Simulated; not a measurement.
# Pb2Ni3STe, PBEsol: a self-consistent calculation at fixed positions

Program: an electronic-structure code (development build), plane waves with its own PAW datasets. The cell is a crystal's, with a point defect. It was generated, and needn't be a real material.

## Input

Lengths are in Å, energies in eV and positions fractional. Keys for the starting density, mixing and convergence are left out.

```yaml
crystal:
  lattice:
    - [2.808683, -1.59279, -4.549875]
    - [0.029677, 3.25078, -4.55475]
    - [2.771159, 1.605394, 4.52244]
  atoms:
    - { symbol: Pb, position: [0.990614, 0.999297, 0.984766] }
    - { symbol: Pb, position: [0.490357, 0.512036, 0.492181] }
    - { symbol: Ni, position: [0.496386, 0.995238, 0.494157], spin: 2, spin_axis: [0.63126, 0.57514, 0.52031] }
    - { symbol: Ni, position: [0.997366, 0.501639, 0.501435], spin: 2, spin_axis: [0.39632, -0.12159, -0.91003] }
    - { symbol: Ni, position: [0.00388, 0.002813, 0.507881], spin: 2, spin_axis: [0.3387, -0.32595, 0.88263] }
    - { symbol: S, position: [0.284616, 0.29466, 0.866388] }
    - { symbol: Te, position: [0.7218, 0.706773, 0.147594] }
kpoints:
  mp_grid: { grid: [4, 4, 4], shift: [0.5, 0.5, 0.5] }
magnetization:
  noncollinear: true
  spin_orbit: false
scf:
  occupations: { method: fermi_dirac }
hamiltonian:
  pseudopotentials: { kind: paw }
  xc: pbesol
total_charge: -2
basis:
  ecutwfc: 420
```

## Result

- Free energy: -48682.4474 eV per cell, -6954.6353 eV per atom (its zero depends on the PAW datasets)
- Energy extrapolated to zero smearing: -48682.4101 eV per cell
- Valence electrons: 106
- k-points at the start of the run: 64
- Spin: spinor wavefunctions, with every site's spin moment under 0.01 μB

Electrons near each atom are the smooth valence density's integral over a sphere (radii in Å: Pb 1.40, Ni 1.38, S 1.32, Te 1.40). The spheres may overlap, only waves up to 11 Å⁻¹ are summed, and the values aren't ionic charges.

| Atom | Electrons |
|---|---|
| Pb 1 | 12.27 |
| Pb 2 | 12.30 |
| Ni 3 | 18.09 |
| Ni 4 | 18.18 |
| Ni 5 | 18.07 |
| S 6 | 5.54 |
| Te 7 | 14.72 |

Long-wave Fourier components of the smooth valence density, as its integral over the cell times exp(-iG·r), in electrons:

| h k l | d, Å | Re | Im |
|---|---|---|---|
| 0 1 0 | 4.580 | 11.4 | 9.09 |
| 1 0 0 | 4.557 | 12.7 | 7.58 |
| 0 0 1 | 4.548 | -37.3 | -5.98 |
| 1 1 -1 | 4.542 | 12.5 | -7.35 |
| 1 1 0 | 3.972 | -9.87 | -4.26 |
| 1 0 -1 | 3.937 | -9.75 | 2.07 |
| 0 1 -1 | 3.930 | -10.4 | 0.09 |
| 0 1 1 | 2.803 | 7.27 | 5.20 |
| 1 2 -1 | 2.798 | 11.6 | 0.11 |
| 1 -1 0 | 2.792 | 11.5 | 0.27 |
| 1 0 1 | 2.790 | 7.81 | 7.95 |
| 2 1 -1 | 2.789 | 11.6 | 0.18 |
| 1 1 -2 | 2.771 | 7.53 | -5.47 |
| 1 2 0 | 2.398 | 18.2 | -5.35 |

This state isn't known to be the ground state.
